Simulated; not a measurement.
# Sr2F3Co, ωPBEh: a self-consistent calculation at fixed positions

Program: an electronic-structure code (development build), plane waves with its own PAW datasets. The cell is a known structure type with other elements put in, at an estimated volume. It was generated, and needn't be a real material.

## Input

Lengths are in Å, energies in eV and positions fractional. Keys for the starting density, mixing and convergence are left out.

```yaml
crystal:
  lattice:
    - [2.566939, 2.629941, 0.0]
    - [2.566939, -2.629941, 0.0]
    - [1.624524, 0.0, -11.486381]
  atoms:
    - { symbol: Sr, position: [0.433, 0.433, 0.728], spin: 0.0 }
    - { symbol: Sr, position: [0.567, 0.567, 0.272], spin: 0.0 }
    - { symbol: F, position: [0.0, 0.0, 0.657], spin: 0.0 }
    - { symbol: F, position: [0.0, 0.0, 0.343], spin: 0.0 }
    - { symbol: Co, position: [0.0, 0.0, 0.5], spin: 3.0 }
    - { symbol: F, position: [0.5, 0.5, 0.5], spin: 0.0 }
kpoints:
  mp_grid: { grid: [3, 3, 1], shift: [0, 0, 0] }
magnetization:
  spin_polarized: true
scf:
  occupations: { method: fermi_dirac }
hamiltonian:
  pseudopotentials: { kind: paw }
  xc: wpbeh
basis:
  ecutwfc: 420
```

## Result

The hybrid ran on the mesh above. Its free energy and density were then corrected to a 5×5×2 mesh, by adding the change that a PBE run showed between the two meshes.

- Free energy: -14645.2305 eV per cell, -2440.8717 eV per atom (its zero depends on the PAW datasets)
- Valence electrons: 58
- k-points at the start of the run: 4
- Spin: collinear
- Total spin moment of the cell: about 1.7 μB

Electrons near each atom are the smooth valence density's integral over a sphere (radii in Å: Sr 1.40, F 0.96, Co 1.39). The spheres may overlap, only waves up to 11 Å⁻¹ are summed, and the values aren't ionic charges. The spin moments are the program's own, from other spheres that don't overlap.

| Atom | Electrons | Spin moment, μB |
|---|---|---|
| Sr 1 | 7.94 | -0.03 |
| Sr 2 | 7.94 | -0.03 |
| F 3 | 6.79 | -0.02 |
| F 4 | 6.79 | -0.02 |
| Co 5 | 16.89 | 1.59 |
| F 6 | 6.69 | 0.06 |

Long-wave Fourier components of the smooth valence density, as its integral over the cell times exp(-iG·r), in electrons:

| h k l | d, Å | Re | Im |
|---|---|---|---|
| 0 0 1 | 11.486 | -33.6 | 0.00 |
| 0 0 2 | 5.743 | 2.61 | 0.00 |
| 0 0 3 | 3.829 | -3.49 | 0.00 |
| 0 1 0 | 3.655 | 9.54 | 0.00 |
| 1 0 0 | 3.655 | 9.54 | 0.00 |
| 0 1 1 | 3.589 | -8.33 | 0.00 |
| 1 0 1 | 3.589 | -8.33 | 0.00 |
| 0 1 -1 | 3.386 | -16.7 | 0.00 |
| 1 0 -1 | 3.386 | -16.7 | 0.00 |
| 0 1 2 | 3.235 | 10.4 | 0.00 |
| 1 0 2 | 3.235 | 10.4 | 0.00 |
| 0 1 -2 | 2.952 | 11.7 | 0.00 |
| 1 0 -2 | 2.952 | 11.7 | 0.00 |
| 0 0 4 | 2.872 | 17.8 | 0.00 |

This state isn't known to be the ground state. A hybrid can settle in a wrong state on a partly filled d or f shell, so these values are doubtful.
